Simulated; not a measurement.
# Zn2Si2Eu2, PBE: a self-consistent calculation at fixed positions

Program: an electronic-structure code (development build), plane waves with its own PAW datasets. The cell is strained, with displaced atoms. It was generated, and needn't be a real material.

## Input

Lengths are in Å, energies in eV and positions fractional. Keys for the starting density, mixing and convergence are left out.

```yaml
crystal:
  lattice:
    - [2.128313, 3.68799, -0.010037]
    - [-2.121375, 3.683984, -0.008241]
    - [-0.003598, -0.021135, 8.496015]
  atoms:
    - { symbol: Zn, position: [0.351978, 0.336314, 0.255436] }
    - { symbol: Zn, position: [0.635847, 0.67635, 0.750798] }
    - { symbol: Si, position: [0.356769, 0.359714, 0.750727] }
    - { symbol: Si, position: [0.703214, 0.644461, 0.27617] }
    - { symbol: Eu, position: [0.018351, 0.005877, 0.008685] }
    - { symbol: Eu, position: [0.978506, 0.037135, 0.492395] }
kpoints:
  mp_grid: { grid: [5, 5, 2], shift: [0.0, 0.0, 0.5] }
magnetization:
  spin_polarized: true
scf:
  occupations: { method: methfessel_paxton, width: 0.1984 }
hamiltonian:
  pseudopotentials: { kind: paw }
  xc: pbe
basis:
  ecutwfc: 420
```

## Result

- Free energy: -25445.2658 eV per cell, -4240.8776 eV per atom (its zero depends on the PAW datasets)
- Energy extrapolated to zero smearing: -25445.2887 eV per cell
- Valence electrons: 66
- k-points at the start of the run: 25
- Spin: collinear
- Total spin moment of the cell: about 14.1 μB

Electrons near each atom are the smooth valence density's integral over a sphere (radii in Å: Zn 1.40, Si 1.40, Eu 1.40). The spheres may overlap, only waves up to 11 Å⁻¹ are summed, and the values aren't ionic charges. The spin moments are the program's own, from other spheres that don't overlap.

| Atom | Electrons | Spin moment, μB |
|---|---|---|
| Zn 1 | 11.47 | 0.02 |
| Zn 2 | 11.49 | 0.01 |
| Si 3 | 3.40 | -0.04 |
| Si 4 | 3.39 | -0.05 |
| Eu 5 | 14.75 | 6.77 |
| Eu 6 | 14.81 | 6.65 |

Long-wave Fourier components of the smooth valence density, as its integral over the cell times exp(-iG·r), in electrons:

| h k l | d, Å | Re | Im |
|---|---|---|---|
| 0 0 1 | 8.496 | -0.91 | -1.53 |
| 0 0 2 | 4.248 | 0.67 | 1.36 |
| 1 1 0 | 3.686 | 14.1 | -2.53 |
| 1 0 0 | 3.685 | 9.17 | 0.11 |
| 0 1 0 | 3.679 | 11.1 | -2.67 |
| 1 1 -1 | 3.388 | -13.6 | -0.13 |
| 1 0 -1 | 3.385 | 11.6 | -0.50 |
| 0 1 -1 | 3.378 | 14.1 | 2.67 |
| 1 0 1 | 3.377 | -11.1 | -4.80 |
| 1 1 1 | 3.375 | 13.9 | -1.22 |
| 0 1 1 | 3.374 | -12.9 | 1.66 |
| 0 0 3 | 2.832 | 1.09 | -2.97 |
| 1 1 -2 | 2.791 | 24.9 | -1.89 |
| 1 0 -2 | 2.788 | 28.9 | 1.02 |

This state isn't known to be the ground state.
